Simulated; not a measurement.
# Ca2In4P4, PBE: a self-consistent calculation at fixed positions

Program: an electronic-structure code (development build), plane waves with its own PAW datasets. The cell is strained, with displaced atoms. It was generated, and needn't be a real material.

## Input

Lengths are in Å, energies in eV and positions fractional. Keys for the starting density, mixing and convergence are left out.

```yaml
crystal:
  lattice:
    - [1.976213, 3.453132, -0.021087]
    - [-2.016531, 3.47641, -0.022106]
    - [0.004412, -0.107933, 17.180547]
  atoms:
    - { symbol: Ca, position: [0.042099, 0.098632, 0.50638] }
    - { symbol: Ca, position: [0.932343, 0.076999, 0.999005] }
    - { symbol: In, position: [0.659042, 0.736704, 0.337191] }
    - { symbol: In, position: [0.342144, 0.279855, 0.827118] }
    - { symbol: In, position: [0.618686, 0.665873, 0.175354] }
    - { symbol: In, position: [0.25346, 0.389527, 0.654855] }
    - { symbol: P, position: [0.325601, 0.327382, 0.382655] }
    - { symbol: P, position: [0.572555, 0.73633, 0.899007] }
    - { symbol: P, position: [0.339715, 0.36764, 0.110258] }
    - { symbol: P, position: [0.581806, 0.729422, 0.622878] }
kpoints:
  mp_grid: { grid: [5, 5, 1], shift: [0.5, 0.5, 0.5] }
magnetization:
  spin_polarized: false
scf:
  occupations: { method: cold, width: 0.1596 }
  lower_state_search: "off"
hamiltonian:
  pseudopotentials: { kind: paw }
  xc: pbe
basis:
  ecutwfc: 420
```

## Result

- Free energy: -29050.2297 eV per cell, -2905.0230 eV per atom (its zero depends on the PAW datasets)
- Energy extrapolated to zero smearing: -29050.2344 eV per cell
- Valence electrons: 92
- k-points at the start of the run: 13
- Spin: not polarised

Electrons near each atom are the smooth valence density's integral over a sphere (radii in Å: Ca 1.40, In 1.40, P 1.39). The spheres may overlap, only waves up to 11 Å⁻¹ are summed, and the values aren't ionic charges.

| Atom | Electrons |
|---|---|
| Ca 1 | 8.50 |
| Ca 2 | 8.49 |
| In 3 | 11.80 |
| In 4 | 11.57 |
| In 5 | 11.62 |
| In 6 | 11.82 |
| P 7 | 4.84 |
| P 8 | 4.69 |
| P 9 | 4.68 |
| P 10 | 4.88 |

Long-wave Fourier components of the smooth valence density, as the integral over the cell of the density times exp(-iG·r), in electrons:

| h k l | d, Å | Re | Im |
|---|---|---|---|
| 0 0 1 | 17.180 | -1.48 | -0.10 |
| 0 0 2 | 8.590 | -2.98 | -0.99 |
| 0 0 3 | 5.726 | 1.69 | 3.22 |
| 0 0 4 | 4.295 | -16.2 | -0.95 |
| 0 1 0 | 3.477 | -5.88 | -3.63 |
| 1 1 0 | 3.464 | -13.7 | -6.35 |
| 1 0 0 | 3.442 | -10.6 | -3.74 |
| 0 0 5 | 3.436 | 6.24 | 0.82 |
| 0 1 -1 | 3.412 | -18.4 | 0.00 |
| 1 1 -1 | 3.404 | 21.9 | 4.58 |
| 0 1 1 | 3.403 | 21.3 | -1.38 |
| 1 1 1 | 3.388 | -10.8 | 0.62 |
| 1 0 -1 | 3.379 | -23.2 | 0.29 |
| 1 0 1 | 3.371 | 17.0 | 8.82 |

This state isn't known to be the ground state.
